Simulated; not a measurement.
# Cu2Ca4Co2, PBE: a self-consistent calculation at fixed positions

Program: an electronic-structure code (development build), plane waves with its own PAW datasets. The cell is a known structure type with other elements put in, at an estimated volume. It was generated, and needn't be a real material.

## Input

Lengths are in Å, energies in eV and positions fractional. Keys for the starting density, mixing and convergence are left out.

```yaml
crystal:
  lattice:
    - [3.44863, 0.0, 0.0]
    - [1.724315, -9.863552, 0.0]
    - [0.0, 0.0, -4.851711]
  atoms:
    - { symbol: Cu, position: [0.03863, 0.92274, 0.75] }
    - { symbol: Cu, position: [0.96137, 0.07726, 0.25] }
    - { symbol: Ca, position: [0.21876, 0.56248, 0.75] }
    - { symbol: Ca, position: [0.78124, 0.43752, 0.25] }
    - { symbol: Co, position: [0.80094, 0.39812, 0.75] }
    - { symbol: Co, position: [0.19906, 0.60188, 0.25] }
    - { symbol: Ca, position: [0.37994, 0.24012, 0.75] }
    - { symbol: Ca, position: [0.62006, 0.75988, 0.25] }
kpoints:
  mp_grid: { grid: [5, 2, 4], shift: [0.0, 0.0, 0.5] }
magnetization:
  spin_polarized: false
scf:
  occupations: { method: gaussian, width: 0.0483 }
  lower_state_search: "off"
hamiltonian:
  pseudopotentials: { kind: paw }
  xc: pbe
basis:
  ecutwfc: 420
```

## Result

- Free energy: -30762.2496 eV per cell, -3845.2812 eV per atom (its zero depends on the PAW datasets)
- Energy extrapolated to zero smearing: -30762.2495 eV per cell
- Valence electrons: 112
- k-points at the start of the run: 12
- Spin: not polarised

Electrons near each atom are the smooth valence density's integral over a sphere (radii in Å: Cu 1.40, Ca 1.40, Co 1.39). The spheres may overlap, only waves up to 11 Å⁻¹ are summed, and the values aren't ionic charges.

| Atom | Electrons |
|---|---|
| Cu 1 | 18.07 |
| Cu 2 | 18.07 |
| Ca 3 | 9.13 |
| Ca 4 | 9.13 |
| Co 5 | 17.15 |
| Co 6 | 17.15 |
| Ca 7 | 8.84 |
| Ca 8 | 8.84 |

Long-wave Fourier components of the smooth valence density, as its integral over the cell times exp(-iG·r), in electrons:

| h k l | d, Å | Re | Im |
|---|---|---|---|
| 0 1 0 | 9.864 | -9.94 | 0.00 |
| 0 2 0 | 4.932 | 23.7 | 0.00 |
| 0 1 1 | 4.354 | 11.1 | 0.00 |
| 0 1 -1 | 4.354 | -11.1 | 0.00 |
| 0 2 1 | 3.459 | -41.2 | 0.00 |
| 0 2 -1 | 3.459 | 41.2 | 0.00 |
| 1 0 0 | 3.397 | 31.8 | 0.00 |
| 1 1 0 | 3.397 | 31.8 | 0.00 |
| 0 3 0 | 3.288 | 5.68 | 0.00 |
| 1 2 0 | 3.054 | 1.66 | 0.00 |
| 1 -1 0 | 3.054 | 1.66 | 0.00 |
| 1 0 1 | 2.783 | 1.27 | 0.00 |
| 1 0 -1 | 2.783 | -1.27 | 0.00 |
| 1 1 1 | 2.783 | -1.27 | 0.00 |

This state isn't known to be the ground state.
